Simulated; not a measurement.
# Cd4C4O12, PBE: a self-consistent calculation at fixed positions

Program: an electronic-structure code (development build), plane waves with its own PAW datasets. The cell is a slab in vacuum. It was generated, and needn't be a real material.

## Input

Lengths are in Å, energies in eV and positions fractional. Keys for the starting density, mixing and convergence are left out.

```yaml
crystal:
  lattice:
    - [6.182132, 0.0, 0.0]
    - [-1.996731, -4.572313, 0.0]
    - [0.0, 0.0, 22.86495496]
  atoms:
    - { symbol: Cd, position: [0.121261, 0.739322, 0.42818557] }
    - { symbol: Cd, position: [0.281145, 0.326736, 0.61242389] }
    - { symbol: Cd, position: [0.512263, 0.436681, 0.34021194] }
    - { symbol: Cd, position: [0.714617, 0.03838, 0.51832361] }
    - { symbol: C, position: [0.842745, 0.115923, 0.38526594] }
    - { symbol: C, position: [0.999279, 0.694398, 0.57002565] }
    - { symbol: C, position: [0.414741, 0.391605, 0.47769914] }
    - { symbol: C, position: [0.606473, 0.984263, 0.6549829] }
    - { symbol: O, position: [0.93051, 0.388767, 0.47563538] }
    - { symbol: O, position: [0.076281, 0.940956, 0.65978806] }
    - { symbol: O, position: [0.903475, 0.884913, 0.47843614] }
    - { symbol: O, position: [0.081554, 0.481944, 0.65705717] }
    - { symbol: O, position: [0.826489, 0.589834, 0.38759189] }
    - { symbol: O, position: [0.001567, 0.182424, 0.57132385] }
    - { symbol: O, position: [0.325355, 0.095367, 0.38189346] }
    - { symbol: O, position: [0.493891, 0.678796, 0.56845924] }
    - { symbol: O, position: [0.311617, 0.607654, 0.38784958] }
    - { symbol: O, position: [0.516333, 0.186955, 0.56811966] }
    - { symbol: O, position: [0.395067, 0.873981, 0.47823254] }
    - { symbol: O, position: [0.600033, 0.476805, 0.6536599] }
kpoints:
  mp_grid: { grid: [3, 4, 1], shift: [0.0, 0.5, 0.0] }
magnetization:
  spin_polarized: false
scf:
  occupations: { method: fermi_dirac }
hamiltonian:
  pseudopotentials: { kind: paw }
  xc: pbe
basis:
  ecutwfc: 420
efield:
  axis: 3
  dipole_correction: true
```

## Result

- Free energy: -40760.5359 eV per cell, -2038.0268 eV per atom (its zero depends on the PAW datasets)
- Energy extrapolated to zero smearing: -40760.2473 eV per cell
- Valence electrons: 168
- k-points at the start of the run: 6
- Spin: not polarised

Electrons near each atom are the smooth valence density's integral over a sphere (radii in Å: Cd 1.40, C 1.06, O 0.95). The spheres may overlap, only waves up to 11 Å⁻¹ are summed, and the values aren't ionic charges.

| Atom | Electrons |
|---|---|
| Cd 1 | 20.02 |
| Cd 2 | 19.68 |
| Cd 3 | 19.05 |
| Cd 4 | 19.68 |
| C 5 | 2.77 |
| C 6 | 2.71 |
| C 7 | 2.72 |
| C 8 | 2.67 |
| O 9 | 5.50 |
| O 10 | 5.23 |
| O 11 | 5.53 |
| O 12 | 5.29 |
| O 13 | 5.53 |
| O 14 | 5.57 |
| O 15 | 5.56 |
| O 16 | 5.45 |
| O 17 | 5.59 |
| O 18 | 5.44 |
| O 19 | 5.52 |
| O 20 | 5.28 |

Long-wave Fourier components of the smooth valence density, as the integral over the cell of the density times exp(-iG·r), in electrons:

| h k l | d, Å | Re | Im |
|---|---|---|---|
| 0 0 1 | 22.865 | -133 | -0.21 |
| 0 0 2 | 11.432 | 54.6 | 0.41 |
| 0 0 3 | 7.622 | 14.1 | -0.63 |
| 0 0 4 | 5.716 | -36.1 | 0.82 |
| 1 0 0 | 5.665 | -9.28 | -12.5 |
| 1 0 1 | 5.499 | 6.21 | 15.0 |
| 1 0 -1 | 5.499 | -0.35 | -0.79 |
| 1 0 2 | 5.076 | 7.68 | 4.57 |
| 1 0 -2 | 5.076 | 11.7 | 8.51 |
| 0 0 5 | 4.573 | 16.4 | -0.89 |
| 0 1 0 | 4.572 | -10.4 | -6.51 |
| 1 -1 0 | 4.560 | 9.56 | -1.20 |
| 1 0 3 | 4.547 | -20.5 | -38.5 |
| 1 0 -3 | 4.547 | -10.8 | -5.56 |

This state isn't known to be the ground state.
